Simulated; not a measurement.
# Ga3TeS6, r2SCAN: a self-consistent calculation at fixed positions

Program: an electronic-structure code (development build), plane waves with its own PAW datasets. The cell is a crystal's, with a point defect. It was generated, and needn't be a real material.

## Input

Lengths are in Å, energies in eV and positions fractional. Keys for the starting density, mixing and convergence are left out.

```yaml
crystal:
  lattice:
    - [0.007343, 6.489786, 0.096839]
    - [5.658388, -3.238516, -0.063134]
    - [3.720873, -0.086797, -6.297833]
  atoms:
    - { symbol: Ga, position: [0.441721, 0.085365, 0.877795] }
    - { symbol: Te, position: [0.637058, 0.075046, 0.365991] }
    - { symbol: Ga, position: [0.143562, 0.404045, 0.886784] }
    - { symbol: Ga, position: [0.260797, 0.397381, 0.38283] }
    - { symbol: S, position: [0.069782, 0.980673, 0.019188] }
    - { symbol: S, position: [0.899544, 0.975474, 0.527498] }
    - { symbol: S, position: [0.25049, 0.670484, 0.509835] }
    - { symbol: S, position: [0.438237, 0.695144, 0.990159] }
    - { symbol: S, position: [0.757175, 0.363958, 0.987757] }
    - { symbol: S, position: [0.595338, 0.348378, 0.485195] }
kpoints:
  mp_grid: { grid: [4, 4, 3], shift: [0.5, 0.5, 0.5] }
magnetization:
  spin_polarized: false
scf:
  occupations: { method: fermi_dirac, width: 0.0381 }
  lower_state_search: "off"
hamiltonian:
  pseudopotentials: { kind: paw }
  xc: r2scan
basis:
  ecutwfc: 500
```

## Result

- Free energy: -23801.9797 eV per cell, -2380.1980 eV per atom (its zero depends on the PAW datasets)
- Energy extrapolated to zero smearing: -23801.9709 eV per cell
- Valence electrons: 91
- k-points at the start of the run: 24
- Spin: not polarised

Electrons near each atom are the smooth valence density's integral over a sphere (radii in Å: Ga 1.40, Te 1.40, S 1.32). The spheres may overlap, only waves up to 11 Å⁻¹ are summed, and the values aren't ionic charges.

| Atom | Electrons |
|---|---|
| Ga 1 | 12.14 |
| Te 2 | 14.41 |
| Ga 3 | 12.11 |
| Ga 4 | 12.04 |
| S 5 | 5.31 |
| S 6 | 5.43 |
| S 7 | 5.48 |
| S 8 | 5.36 |
| S 9 | 5.41 |
| S 10 | 5.36 |

Long-wave Fourier components of the smooth valence density, as its integral over the cell times exp(-iG·r), in electrons:

| h k l | d, Å | Re | Im |
|---|---|---|---|
| 0 0 1 | 6.286 | -0.48 | -1.54 |
| 1 0 0 | 5.441 | -12.6 | -12.5 |
| 0 1 1 | 5.414 | -2.15 | -1.58 |
| 1 -1 0 | 5.357 | -12.0 | 14.7 |
| 1 -1 -1 | 4.879 | -9.66 | -6.00 |
| 0 1 0 | 4.867 | 2.61 | -21.7 |
| 1 0 1 | 4.777 | 11.6 | -3.15 |
| 1 0 -1 | 3.667 | -3.32 | -9.85 |
| 0 1 2 | 3.612 | 19.0 | 0.27 |
| 1 -1 1 | 3.574 | 2.90 | -8.44 |
| 1 1 1 | 3.265 | 0.79 | -25.8 |
| 1 -2 -1 | 3.260 | -0.19 | -28.6 |
| 2 -1 0 | 3.244 | 28.6 | -0.64 |
| 1 -1 -2 | 3.166 | 13.0 | 11.4 |

This state isn't known to be the ground state.
